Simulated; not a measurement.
# Ba2FeMoO6, r2SCAN +U: a self-consistent calculation at fixed positions

Program: an electronic-structure code (development build), plane waves with its own PAW datasets. The cell matches entry 1533033 of the Crystallography Open Database, at 0.970 times its volume per atom.

## Input

Lengths are in Å, energies in eV and positions fractional. Keys for the starting density, mixing and convergence are left out.

```yaml
crystal:
  lattice:
    - [0.0, 3.99362535, 3.99362535]
    - [3.99362535, 0.0, 3.99362535]
    - [3.99362535, 3.99362535, 0.0]
  atoms:
    - { symbol: Ba, position: [0.25, 0.25, 0.25] }
    - { symbol: Ba, position: [0.75, 0.75, 0.75] }
    - { symbol: Fe, position: [0.5, 0.5, 0.5] }
    - { symbol: Mo, position: [0.0, 0.0, 0.0] }
    - { symbol: O, position: [0.7568, 0.2432, 0.2432] }
    - { symbol: O, position: [0.2432, 0.7568, 0.2432] }
    - { symbol: O, position: [0.2432, 0.7568, 0.7568] }
    - { symbol: O, position: [0.7568, 0.2432, 0.7568] }
    - { symbol: O, position: [0.2432, 0.2432, 0.7568] }
    - { symbol: O, position: [0.7568, 0.7568, 0.2432] }
kpoints:
  mp_grid: { grid: [4, 4, 4], shift: [0.0, 0.0, 0.0] }
magnetization:
  spin_polarized: true
scf:
  occupations: { method: fermi_dirac, width: 0.011 }
hamiltonian:
  pseudopotentials: { kind: paw }
  xc: r2scan
  hubbard:
    projectors: all-electron-ortho-atomic
    sites: [{ species: Fe, l: d, u_eff: 2.35 }]
basis:
  ecutwfc: 500
```

## Result

- Free energy: -24803.0604 eV per cell, -2480.3060 eV per atom (its zero depends on the PAW datasets)
- Energy extrapolated to zero smearing: -24803.0602 eV per cell
- Valence electrons: 86
- k-points at the start of the run: 36 (the crystal's symmetry wasn't imposed)
- Spin: collinear
- Total spin moment of the cell: about 4.0 μB

Electrons near each atom are the smooth valence density's integral over a sphere (radii in Å: Ba 1.40, Fe 1.40, Mo 1.40, O 0.95). The spheres may overlap, only waves up to 11 Å⁻¹ are summed, and the values aren't ionic charges. The spin moments are the program's own, from other spheres that don't overlap.

| Atom | Electrons | Spin moment, μB |
|---|---|---|
| Ba 1 | 7.43 | 0.00 |
| Ba 2 | 7.43 | 0.00 |
| Fe 3 | 15.68 | 3.66 |
| Mo 4 | 13.56 | -0.15 |
| O 5 | 5.77 | 0.06 |
| O 6 | 5.77 | 0.06 |
| O 7 | 5.77 | 0.06 |
| O 8 | 5.77 | 0.06 |
| O 9 | 5.77 | 0.06 |
| O 10 | 5.77 | 0.06 |

Eigenvalues of the Hubbard occupation matrices (spin up; spin down):

- Fe 3 3d: 0.99 0.99 0.99 0.99 0.99; 0.08 0.08 0.15 0.15 0.67

Long-wave Fourier components of the smooth valence density, as its integral over the cell times exp(-iG·r), in electrons:

| h k l | d, Å | Re | Im |
|---|---|---|---|
| 1 1 1 | 4.611 | -1.73 | 0.00 |
| 0 0 1 | 4.611 | -1.73 | 0.00 |
| 0 1 0 | 4.611 | -1.71 | 0.00 |
| 1 0 0 | 4.611 | -1.73 | 0.00 |
| 0 1 1 | 3.994 | 22.2 | 0.00 |
| 1 0 1 | 3.994 | 22.2 | 0.00 |
| 1 1 0 | 3.994 | 22.2 | 0.00 |
| 1 1 2 | 2.824 | 15.4 | 0.00 |
| 1 2 1 | 2.824 | 15.3 | 0.00 |
| 1 -1 0 | 2.824 | 15.3 | 0.00 |
| 2 1 1 | 2.824 | 15.4 | 0.00 |
| 0 1 -1 | 2.824 | 15.3 | 0.00 |
| 1 0 -1 | 2.824 | 15.4 | 0.00 |
| 0 1 2 | 2.408 | -4.41 | 0.00 |

This state isn't known to be the ground state.
